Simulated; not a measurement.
# Cs, PBE: a self-consistent calculation at fixed positions

Program: an electronic-structure code (development build), plane waves with its own PAW datasets. The cell is a known structure type with other elements put in, at an estimated volume. It was generated, and needn't be a real material.

## Input

Lengths are in Å, energies in eV and positions fractional. Keys for the starting density, mixing and convergence are left out.

```yaml
crystal:
  lattice:
    - [-2.762558, 2.762558, 2.762558]
    - [2.762558, -2.762558, 2.762558]
    - [2.762558, 2.762558, -2.762558]
  atoms:
    - { symbol: Cs, position: [0.0, 0.0, 0.0] }
kpoints:
  mp_grid: { grid: [5, 5, 5], shift: [0.0, 0.0, 0.0] }
magnetization:
  spin_polarized: false
scf:
  occupations: { method: gaussian, width: 0.0846 }
  lower_state_search: "off"
hamiltonian:
  pseudopotentials: { kind: paw }
  xc: pbe
basis:
  ecutwfc: 420
```

## Result

- Free energy: -5670.6854 eV per cell, -5670.6854 eV per atom (its zero depends on the PAW datasets)
- Energy extrapolated to zero smearing: -5670.6813 eV per cell
- Valence electrons: 9
- k-points at the start of the run: 10
- Spin: not polarised

Electrons near each atom are the smooth valence density's integral over a sphere (radii in Å: Cs 1.40). The spheres may overlap, only waves up to 11 Å⁻¹ are summed, and the values aren't ionic charges.

| Atom | Electrons |
|---|---|
| Cs 1 | 6.66 |

Long-wave Fourier components of the smooth valence density, as its integral over the cell times exp(-iG·r), in electrons:

| h k l | d, Å | Re | Im |
|---|---|---|---|
| 0 0 1 | 3.907 | 4.48 | 0.00 |
| 0 1 0 | 3.907 | 4.48 | 0.00 |
| 0 1 -1 | 3.907 | 4.48 | 0.00 |
| 1 0 0 | 3.907 | 4.48 | 0.00 |
| 1 0 -1 | 3.907 | 4.48 | 0.00 |
| 1 -1 0 | 3.907 | 4.48 | 0.00 |
| 1 1 -1 | 2.763 | 2.50 | 0.00 |
| 1 -1 1 | 2.763 | 2.50 | 0.00 |
| 1 -1 -1 | 2.763 | 2.50 | 0.00 |
| 2 0 -1 | 2.256 | 1.27 | 0.00 |
| 2 -1 0 | 2.256 | 1.27 | 0.00 |
| 2 -1 -1 | 2.256 | 1.27 | 0.00 |
| 0 1 1 | 2.256 | 1.27 | 0.00 |
| 0 1 -2 | 2.256 | 1.27 | 0.00 |

This state isn't known to be the ground state.
